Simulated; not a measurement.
# CdBa2, a composed functional: a self-consistent calculation at fixed positions

Program: an electronic-structure code (development build), plane waves with its own PAW datasets. The cell matches entry 1542138 of the Crystallography Open Database, at 1.049 times its volume per atom.

## Input

Lengths are in Å, energies in eV and positions fractional. Keys for the starting density, mixing and convergence are left out.

```yaml
crystal:
  lattice:
    - [-2.17023802, 2.17023802, 7.72182068]
    - [2.17023802, -2.17023802, 7.72182068]
    - [2.17023802, 2.17023802, -7.72182068]
  atoms:
    - { symbol: Cd, position: [0.0, 0.0, 0.0] }
    - { symbol: Ba, position: [0.37, 0.37, 0.0] }
    - { symbol: Ba, position: [0.63, 0.63, 0.0] }
kpoints:
  mp_grid: { grid: [4, 4, 6], shift: [0.5, 0.5, 0.5] }
magnetization:
  spin_polarized: false
scf:
  occupations: { method: fermi_dirac }
  lower_state_search: "off"
hamiltonian:
  pseudopotentials: { kind: paw }
  xc: { exchange: r2scan, correlation: pbesol }
basis:
  ecutwfc: 500
```

## Result

- Free energy: -20226.6741 eV per cell, -6742.2247 eV per atom (its zero depends on the PAW datasets)
- Energy extrapolated to zero smearing: -20226.6301 eV per cell
- Valence electrons: 40
- k-points at the start of the run: 30
- Spin: not polarised

Electrons near each atom are the smooth valence density's integral over a sphere (radii in Å: Cd 1.40, Ba 1.40). The spheres may overlap, only waves up to 11 Å⁻¹ are summed, and the values aren't ionic charges.

| Atom | Electrons |
|---|---|
| Cd 1 | 18.71 |
| Ba 2 | 7.34 |
| Ba 3 | 7.34 |

Long-wave Fourier components of the smooth valence density, as its integral over the cell times exp(-iG·r), in electrons:

| h k l | d, Å | Re | Im |
|---|---|---|---|
| 1 1 -1 | 7.722 | 17.8 | 0.00 |
| 1 0 0 | 4.179 | 8.83 | 0.00 |
| 0 1 0 | 4.179 | 8.83 | 0.00 |
| 0 1 -1 | 4.179 | 8.82 | 0.00 |
| 1 0 -1 | 4.179 | 8.82 | 0.00 |
| 2 2 -2 | 3.861 | 5.83 | 0.00 |
| 1 2 -1 | 3.318 | 20.4 | 0.00 |
| 1 2 -2 | 3.318 | 20.4 | 0.00 |
| 2 1 -1 | 3.318 | 20.4 | 0.00 |
| 2 1 -2 | 3.318 | 20.4 | 0.00 |
| 0 0 1 | 3.069 | 20.8 | 0.00 |
| 1 -1 0 | 3.069 | 20.8 | 0.00 |
| 0 2 -1 | 2.852 | 12.4 | 0.00 |
| 1 1 0 | 2.852 | 12.4 | 0.00 |

This state isn't known to be the ground state.
